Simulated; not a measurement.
# Nd2Pd2P2, PBE +U: a self-consistent calculation at fixed positions

Program: an electronic-structure code (development build), plane waves with its own PAW datasets. The cell matches entry 8103183 of the Crystallography Open Database, at 1.011 times its volume per atom.

## Input

Lengths are in Å, energies in eV and positions fractional. Keys for the starting density, mixing and convergence are left out.

```yaml
crystal:
  lattice:
    - [4.22096315, 0.0, 0.0]
    - [-2.11048157, 3.65545846, 0.0]
    - [0.0, 0.0, 7.6802261]
  atoms:
    - { symbol: Nd, position: [0.0, 0.0, 0.5], spin: 3.0 }
    - { symbol: Nd, position: [0.0, 0.0, 0.0], spin: 3.0 }
    - { symbol: Pd, position: [0.6667, 0.3333, 0.75], spin: 1.0 }
    - { symbol: Pd, position: [0.3334, 0.6667, 0.25], spin: 1.0 }
    - { symbol: P, position: [0.3333, 0.6667, 0.75] }
    - { symbol: P, position: [0.6666, 0.3333, 0.25] }
kpoints:
  mp_grid: { grid: [5, 5, 3], shift: [0.0, 0.0, 0.0] }
magnetization:
  spin_polarized: true
scf:
  occupations: { method: fermi_dirac }
hamiltonian:
  pseudopotentials: { kind: paw }
  xc: pbe
  hubbard:
    projectors: all-electron-ortho-atomic
    sites: [{ species: Nd, l: f, u_eff: 3.76 }]
basis:
  ecutwfc: 420
```

## Result

- Free energy: -30125.4044 eV per cell, -5020.9007 eV per atom (its zero depends on the PAW datasets)
- Energy extrapolated to zero smearing: -30125.3768 eV per cell
- Valence electrons: 74
- k-points at the start of the run: 18
- Spin: collinear
- Total spin moment of the cell: about 6.2 μB

Electrons near each atom are the smooth valence density's integral over a sphere (radii in Å: Nd 1.40, Pd 1.40, P 1.39). The spheres may overlap, only waves up to 11 Å⁻¹ are summed, and the values aren't ionic charges. The spin moments are the program's own, from other spheres that don't overlap.

| Atom | Electrons | Spin moment, μB |
|---|---|---|
| Nd 1 | 11.49 | 3.05 |
| Nd 2 | 11.49 | 3.05 |
| Pd 3 | 17.55 | -0.04 |
| Pd 4 | 17.55 | -0.04 |
| P 5 | 4.77 | -0.04 |
| P 6 | 4.77 | -0.04 |

Long-wave Fourier components of the smooth valence density, as its integral over the cell times exp(-iG·r), in electrons:

| h k l | d, Å | Re | Im |
|---|---|---|---|
| 0 0 2 | 3.840 | -15.9 | 0.00 |
| 1 0 0 | 3.655 | 0.22 | 0.00 |
| 1 -1 0 | 3.655 | 0.22 | 0.00 |
| 0 1 0 | 3.655 | 0.23 | 0.00 |
| 1 0 1 | 3.301 | -17.9 | 0.01 |
| 1 0 -1 | 3.301 | 17.9 | -0.01 |
| 1 -1 1 | 3.301 | 17.9 | -0.01 |
| 1 -1 -1 | 3.301 | -17.9 | 0.01 |
| 0 1 1 | 3.301 | 17.9 | 0.00 |
| 0 1 -1 | 3.301 | -17.9 | 0.00 |
| 1 0 2 | 2.648 | 22.6 | 0.00 |
| 1 0 -2 | 2.648 | 22.6 | 0.00 |
| 1 -1 2 | 2.648 | 22.6 | 0.00 |
| 1 -1 -2 | 2.648 | 22.6 | 0.00 |

This state isn't known to be the ground state. An open f shell has many self-consistent states, and a run often ends in a higher one.
